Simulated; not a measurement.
# P2ZrH2O6, a composed functional: a self-consistent calculation at fixed positions

Program: an electronic-structure code (development build), plane waves with its own PAW datasets. The cell is strained, with displaced atoms. It was generated, and needn't be a real material.

## Input

Lengths are in Å, energies in eV and positions fractional. Keys for the starting density, mixing and convergence are left out.

```yaml
crystal:
  lattice:
    - [5.359402, -0.0306, -0.042393]
    - [-2.706201, 4.683906, 0.045679]
    - [-0.043653, 0.029109, 5.418742]
  atoms:
    - { symbol: P, position: [0.331364, 0.655047, 0.279292] }
    - { symbol: P, position: [0.693452, 0.376624, 0.68623] }
    - { symbol: Zr, position: [0.988935, 0.976969, 0.998848] }
    - { symbol: H, position: [0.375821, 0.685871, 0.569011] }
    - { symbol: H, position: [0.673172, 0.305936, 0.460711] }
    - { symbol: O, position: [0.185072, 0.803343, 0.217068] }
    - { symbol: O, position: [0.156828, 0.357798, 0.164351] }
    - { symbol: O, position: [0.61633, 0.830322, 0.226025] }
    - { symbol: O, position: [0.835705, 0.198319, 0.8072] }
    - { symbol: O, position: [0.843401, 0.637176, 0.764695] }
    - { symbol: O, position: [0.324801, 0.163275, 0.773229] }
kpoints:
  mp_grid: { grid: [4, 4, 4], shift: [0.5, 0.0, 0.0] }
magnetization:
  spin_polarized: false
scf:
  occupations: { method: fermi_dirac, width: 0.0414 }
  lower_state_search: "off"
hamiltonian:
  pseudopotentials: { kind: paw }
  xc:
    exchange: { pbe: { weight: 1.0, kappa: 0.596, mu: 0.2537 } }
    correlation: pbe
basis:
  ecutwfc: 420
```

## Result

- Free energy: -9163.7192 eV per cell, -833.0654 eV per atom (its zero depends on the PAW datasets)
- Energy extrapolated to zero smearing: -9163.7192 eV per cell
- Valence electrons: 60
- k-points at the start of the run: 32
- Spin: not polarised

Electrons near each atom are the smooth valence density's integral over a sphere (radii in Å: P 1.39, Zr 1.40, H 0.66, O 0.95). The spheres may overlap, only waves up to 11 Å⁻¹ are summed, and the values aren't ionic charges.

| Atom | Electrons |
|---|---|
| P 1 | 10.34 |
| P 2 | 8.86 |
| Zr 3 | 10.49 |
| H 4 | 0.66 |
| H 5 | 0.87 |
| O 6 | 6.09 |
| O 7 | 5.96 |
| O 8 | 6.14 |
| O 9 | 5.86 |
| O 10 | 6.23 |
| O 11 | 5.74 |

Long-wave Fourier components of the smooth valence density, as its integral over the cell times exp(-iG·r), in electrons:

| h k l | d, Å | Re | Im |
|---|---|---|---|
| 0 0 1 | 5.418 | 13.5 | 0.56 |
| 1 -1 0 | 4.670 | 4.54 | 0.70 |
| 0 1 0 | 4.668 | 5.99 | 1.45 |
| 1 0 0 | 4.625 | 9.28 | -0.79 |
| 1 -1 -1 | 3.571 | -6.50 | 0.21 |
| 0 1 1 | 3.555 | 21.0 | -1.76 |
| 1 0 -1 | 3.533 | 21.8 | -3.97 |
| 0 1 -1 | 3.518 | -5.19 | -0.36 |
| 1 -1 1 | 3.505 | 21.5 | 4.73 |
| 1 0 1 | 3.503 | -1.45 | 1.12 |
| 0 0 2 | 2.709 | -16.9 | -2.46 |
| 1 -2 0 | 2.704 | 1.43 | 0.84 |
| 2 -1 0 | 2.679 | 1.18 | -2.57 |
| 1 1 0 | 2.678 | 0.22 | -1.95 |

This state isn't known to be the ground state.
